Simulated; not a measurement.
# Sb3CuHf2, PBE with spin-orbit coupling: a self-consistent calculation at fixed positions

Program: an electronic-structure code (development build), plane waves with its own PAW datasets. The cell matches entry 1526691 of the Crystallography Open Database, at 1.003 times its volume per atom.

## Input

Lengths are in Å, energies in eV and positions fractional. Keys for the starting density, mixing and convergence are left out.

```yaml
crystal:
  lattice:
    - [3.925976, 0.0, 0.0]
    - [0.0, 3.925976, 0.0]
    - [0.0, 0.0, 8.604291]
  atoms:
    - { symbol: Sb, position: [0.5, 0.5, 0.0] }
    - { symbol: Cu, position: [0.0, 0.0, 0.0] }
    - { symbol: Hf, position: [0.0, 0.5, 0.734] }
    - { symbol: Hf, position: [0.5, 0.0, 0.266] }
    - { symbol: Sb, position: [0.0, 0.5, 0.382] }
    - { symbol: Sb, position: [0.5, 0.0, 0.618] }
kpoints:
  mp_grid: { grid: [5, 5, 2], shift: [0.5, 0.5, 0.5] }
magnetization:
  noncollinear: true
  spin_orbit: true
scf:
  occupations: { method: fermi_dirac }
hamiltonian:
  pseudopotentials: { kind: paw_fr }
  xc: pbe
basis:
  ecutwfc: 420
```

## Result

- Free energy: -57568.3662 eV per cell, -9594.7277 eV per atom (its zero depends on the PAW datasets)
- Energy extrapolated to zero smearing: -57568.3121 eV per cell
- Valence electrons: 116
- k-points at the start of the run: 6
- Spin: spinor wavefunctions, with every site's spin moment under 0.01 μB

Electrons near each atom are the smooth valence density's integral over a sphere (radii in Å: Sb 1.40, Cu 1.40, Hf 1.40). The spheres may overlap, only waves up to 11 Å⁻¹ are summed, and the values aren't ionic charges.

| Atom | Electrons |
|---|---|
| Sb 1 | 13.20 |
| Cu 2 | 18.48 |
| Hf 3 | 23.93 |
| Hf 4 | 23.93 |
| Sb 5 | 13.26 |
| Sb 6 | 13.26 |

Long-wave Fourier components of the smooth valence density, as its integral over the cell times exp(-iG·r), in electrons:

| h k l | d, Å | Re | Im |
|---|---|---|---|
| 0 0 1 | 8.604 | 6.77 | 0.00 |
| 0 0 2 | 4.302 | -11.2 | 0.00 |
| 0 1 0 | 3.926 | 5.32 | 0.00 |
| 1 0 0 | 3.926 | 5.32 | 0.00 |
| 0 1 1 | 3.572 | 5.48 | -24.5 |
| 0 1 -1 | 3.572 | 5.48 | 24.5 |
| 1 0 1 | 3.572 | 5.48 | 24.5 |
| 1 0 -1 | 3.572 | 5.48 | -24.5 |
| 0 1 2 | 2.900 | 5.72 | -10.4 |
| 0 1 -2 | 2.900 | 5.72 | 10.4 |
| 1 0 2 | 2.900 | 5.72 | 10.4 |
| 1 0 -2 | 2.900 | 5.72 | -10.4 |
| 0 0 3 | 2.868 | 43.3 | 0.00 |
| 1 1 0 | 2.776 | -27.1 | 0.00 |

This state isn't known to be the ground state.
